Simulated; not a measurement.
# NGd, a composed functional: a self-consistent calculation at fixed positions

Program: an electronic-structure code (development build), plane waves with its own PAW datasets. The cell is a known structure type with other elements put in, at an estimated volume. It was generated, and needn't be a real material.

## Input

Lengths are in Å, energies in eV and positions fractional. Keys for the starting density, mixing and convergence are left out.

```yaml
crystal:
  lattice:
    - [0.0, 2.567647, 2.567647]
    - [2.567647, 0.0, 2.567647]
    - [2.567647, 2.567647, 0.0]
  atoms:
    - { symbol: "N", position: [0.5, 0.5, 0.5] }
    - { symbol: Gd, position: [0.0, 0.0, 0.0], spin: 7.0 }
kpoints:
  mp_grid: { grid: [4, 4, 4], shift: [0, 0, 0] }
magnetization:
  spin_polarized: true
scf:
  occupations: { method: fermi_dirac, width: 0.0103 }
hamiltonian:
  pseudopotentials: { kind: paw }
  xc:
    exchange: pbe
    correlation: pbe
    exx: { coeff: 0.23, omega: 0.244 }
basis:
  ecutwfc: 420
```

## Result

The hybrid ran on the mesh above. Its free energy and density were then corrected to a 6×6×6 mesh, by adding the change that a PBE run showed between the two meshes.

- Free energy: -9721.5941 eV per cell, -4860.7970 eV per atom (its zero depends on the PAW datasets)
- Valence electrons: 23
- k-points at the start of the run: 8
- Spin: collinear
- Total spin moment of the cell: about 7.0 μB

Electrons near each atom are the smooth valence density's integral over a sphere (radii in Å: N 1.02, Gd 1.40). The spheres may overlap, only waves up to 11 Å⁻¹ are summed, and the values aren't ionic charges. The spin moments are the program's own, from other spheres that don't overlap.

| Atom | Electrons | Spin moment, μB |
|---|---|---|
| N 1 | 4.77 | -0.10 |
| Gd 2 | 15.64 | 6.96 |

Long-wave Fourier components of the smooth valence density, as its integral over the cell times exp(-iG·r), in electrons:

| h k l | d, Å | Re | Im |
|---|---|---|---|
| 0 0 1 | 2.965 | 6.79 | 0.00 |
| 0 1 0 | 2.965 | 6.79 | 0.00 |
| 1 0 0 | 2.965 | 6.79 | 0.00 |
| 1 1 1 | 2.965 | 6.79 | 0.00 |
| 0 1 1 | 2.568 | 12.0 | 0.00 |
| 1 0 1 | 2.568 | 12.0 | 0.00 |
| 1 1 0 | 2.568 | 12.0 | 0.00 |
| 0 1 -1 | 1.816 | 7.11 | 0.00 |
| 1 0 -1 | 1.816 | 7.11 | 0.00 |
| 1 1 2 | 1.816 | 7.11 | 0.00 |
| 1 2 1 | 1.816 | 7.11 | 0.00 |
| 1 -1 0 | 1.816 | 7.11 | 0.00 |
| 2 1 1 | 1.816 | 7.11 | 0.00 |
| 0 1 2 | 1.548 | 2.91 | 0.00 |

This state isn't known to be the ground state.
